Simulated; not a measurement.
# Si2V2O6, PBE +U: a self-consistent calculation at fixed positions

Program: an electronic-structure code (development build), plane waves with its own PAW datasets. The cell is a known structure type with other elements put in, at an estimated volume. It was generated, and needn't be a real material.

## Input

Lengths are in Å, energies in eV and positions fractional. Keys for the starting density, mixing and convergence are left out.

```yaml
crystal:
  lattice:
    - [2.332514, 4.040028, 0.0]
    - [-2.332514, 4.040028, 0.0]
    - [0.0, -2.693352, 4.459125]
  atoms:
    - { symbol: Si, position: [0.15768, 0.15768, 0.47304] }
    - { symbol: Si, position: [0.84232, 0.84232, 0.52696] }
    - { symbol: V, position: [0.3597, 0.3597, 0.0791], spin: 2.0 }
    - { symbol: V, position: [0.6403, 0.6403, 0.9209], spin: -2.0 }
    - { symbol: O, position: [0.56217, 0.95547, 0.72231] }
    - { symbol: O, position: [0.20467, 0.56217, 0.72231] }
    - { symbol: O, position: [0.95547, 0.20467, 0.72231] }
    - { symbol: O, position: [0.43783, 0.04453, 0.27769] }
    - { symbol: O, position: [0.79533, 0.43783, 0.27769] }
    - { symbol: O, position: [0.04453, 0.79533, 0.27769] }
kpoints:
  mp_grid: { grid: [5, 5, 4], shift: [0.0, 0.0, 0.5] }
magnetization:
  spin_polarized: true
scf:
  occupations: { method: gaussian, width: 0.0691 }
hamiltonian:
  pseudopotentials: { kind: paw }
  xc: pbe
  hubbard:
    projectors: all-electron-ortho-atomic
    sites: [{ species: V, l: d, u_eff: 1.31 }]
    double_counting: amf
basis:
  ecutwfc: 420
```

## Result

- Free energy: -10508.2294 eV per cell, -1050.8229 eV per atom (its zero depends on the PAW datasets)
- Energy extrapolated to zero smearing: -10508.2294 eV per cell
- Valence electrons: 70
- k-points at the start of the run: 50
- Spin: collinear
- Total spin moment of the cell: about 0.0 μB

Electrons near each atom are the smooth valence density's integral over a sphere (radii in Å: Si 1.40, V 1.40, O 0.95). The spheres may overlap, only waves up to 11 Å⁻¹ are summed, and the values aren't ionic charges. The spin moments are the program's own, from other spheres that don't overlap.

| Atom | Electrons | Spin moment, μB |
|---|---|---|
| Si 1 | 6.71 | 0.00 |
| Si 2 | 6.71 | 0.00 |
| V 3 | 12.99 | 1.80 |
| V 4 | 12.99 | -1.80 |
| O 5 | 5.97 | -0.01 |
| O 6 | 5.97 | -0.01 |
| O 7 | 5.97 | -0.01 |
| O 8 | 5.97 | 0.01 |
| O 9 | 5.97 | 0.01 |
| O 10 | 5.97 | 0.01 |

Long-wave Fourier components of the smooth valence density, as its integral over the cell times exp(-iG·r), in electrons:

| h k l | d, Å | Re | Im |
|---|---|---|---|
| 0 0 1 | 4.459 | 8.69 | 0.00 |
| 0 1 0 | 3.868 | -7.39 | 0.00 |
| 1 0 0 | 3.868 | -7.39 | 0.00 |
| 1 1 -1 | 3.868 | -7.39 | 0.00 |
| 0 1 -1 | 3.458 | -8.00 | 0.00 |
| 1 0 -1 | 3.458 | -8.00 | 0.00 |
| 1 1 0 | 3.458 | -8.00 | 0.00 |
| 0 1 1 | 2.576 | -12.7 | 0.00 |
| 1 0 1 | 2.576 | -12.7 | 0.00 |
| 1 1 -2 | 2.576 | -12.7 | 0.00 |
| 1 -1 0 | 2.333 | 4.09 | 0.00 |
| 1 2 -1 | 2.333 | 4.09 | 0.00 |
| 2 1 -1 | 2.333 | 4.09 | 0.00 |
| 0 1 -2 | 2.231 | 2.68 | 0.00 |

This state isn't known to be the ground state.
